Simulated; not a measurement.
# Ge2ZnNa6, a composed functional: a self-consistent calculation at fixed positions

Program: an electronic-structure code (development build), plane waves with its own PAW datasets. The cell is a known structure type with other elements put in, then strained and with its atoms displaced. It was generated, and needn't be a real material.

## Input

Lengths are in Å, energies in eV and positions fractional. Keys for the starting density, mixing and convergence are left out.

```yaml
crystal:
  lattice:
    - [0.003711, 5.390865, 0.003984]
    - [5.000935, -2.692017, 0.012269]
    - [1.272434, -0.005827, -9.077566]
  atoms:
    - { symbol: Ge, position: [0.142657, 0.281149, 0.755182] }
    - { symbol: Ge, position: [0.853426, 0.708286, 0.252576] }
    - { symbol: Zn, position: [0.001277, 0.959818, 0.007416] }
    - { symbol: Na, position: [0.485566, 0.955281, 0.737305] }
    - { symbol: Na, position: [0.555841, 0.045156, 0.279415] }
    - { symbol: Na, position: [0.299501, 0.60068, 0.083773] }
    - { symbol: Na, position: [0.717577, 0.428808, 0.926418] }
    - { symbol: Na, position: [0.162382, 0.334325, 0.422692] }
    - { symbol: Na, position: [0.825874, 0.643863, 0.59668] }
kpoints:
  mp_grid: { grid: [3, 3, 1], shift: [0, 0, 0] }
magnetization:
  spin_polarized: false
scf:
  occupations: { method: gaussian, width: 0.2117 }
hamiltonian:
  pseudopotentials: { kind: paw }
  xc:
    exchange: pbe
    correlation: pbe
    exx: [{ coeff: 0.245, omega: 0.613 }, { coeff: 0.096 }]
basis:
  ecutwfc: 420
```

## Result

The hybrid ran on the mesh above. Its free energy and density were then corrected to a 4×4×2 mesh, by adding the change that a PBE run showed between the two meshes.

- Free energy: -20830.3149 eV per cell, -2314.4794 eV per atom (its zero depends on the PAW datasets)
- Valence electrons: 94
- k-points at the start of the run: 5
- Spin: not polarised

Electrons near each atom are the smooth valence density's integral over a sphere (radii in Å: Ge 1.40, Zn 1.40, Na 1.40). The spheres may overlap, only waves up to 11 Å⁻¹ are summed, and the values aren't ionic charges.

| Atom | Electrons |
|---|---|
| Ge 1 | 12.69 |
| Ge 2 | 12.75 |
| Zn 3 | 11.14 |
| Na 4 | 8.26 |
| Na 5 | 8.25 |
| Na 6 | 8.28 |
| Na 7 | 8.27 |
| Na 8 | 8.22 |
| Na 9 | 8.23 |

Long-wave Fourier components of the smooth valence density, as its integral over the cell times exp(-iG·r), in electrons:

| h k l | d, Å | Re | Im |
|---|---|---|---|
| 0 0 1 | 9.081 | 9.90 | -0.01 |
| 0 1 0 | 4.956 | -2.62 | 3.01 |
| 1 0 0 | 4.739 | 13.7 | 2.54 |
| 1 -1 0 | 4.733 | 12.3 | -1.38 |
| 0 1 1 | 4.623 | 19.9 | 3.61 |
| 0 0 2 | 4.541 | -13.0 | 0.37 |
| 1 -1 -1 | 4.316 | 7.51 | -3.37 |
| 1 0 1 | 4.316 | 10.0 | -0.52 |
| 0 1 -1 | 4.121 | -12.1 | 4.36 |
| 1 0 -1 | 4.096 | -5.41 | -0.19 |
| 1 -1 1 | 4.088 | -2.83 | -2.43 |
| 0 1 2 | 3.601 | 8.27 | 2.39 |
| 1 -1 -2 | 3.391 | 10.0 | -2.25 |
| 1 0 2 | 3.388 | 9.31 | -2.97 |

This state isn't known to be the ground state.
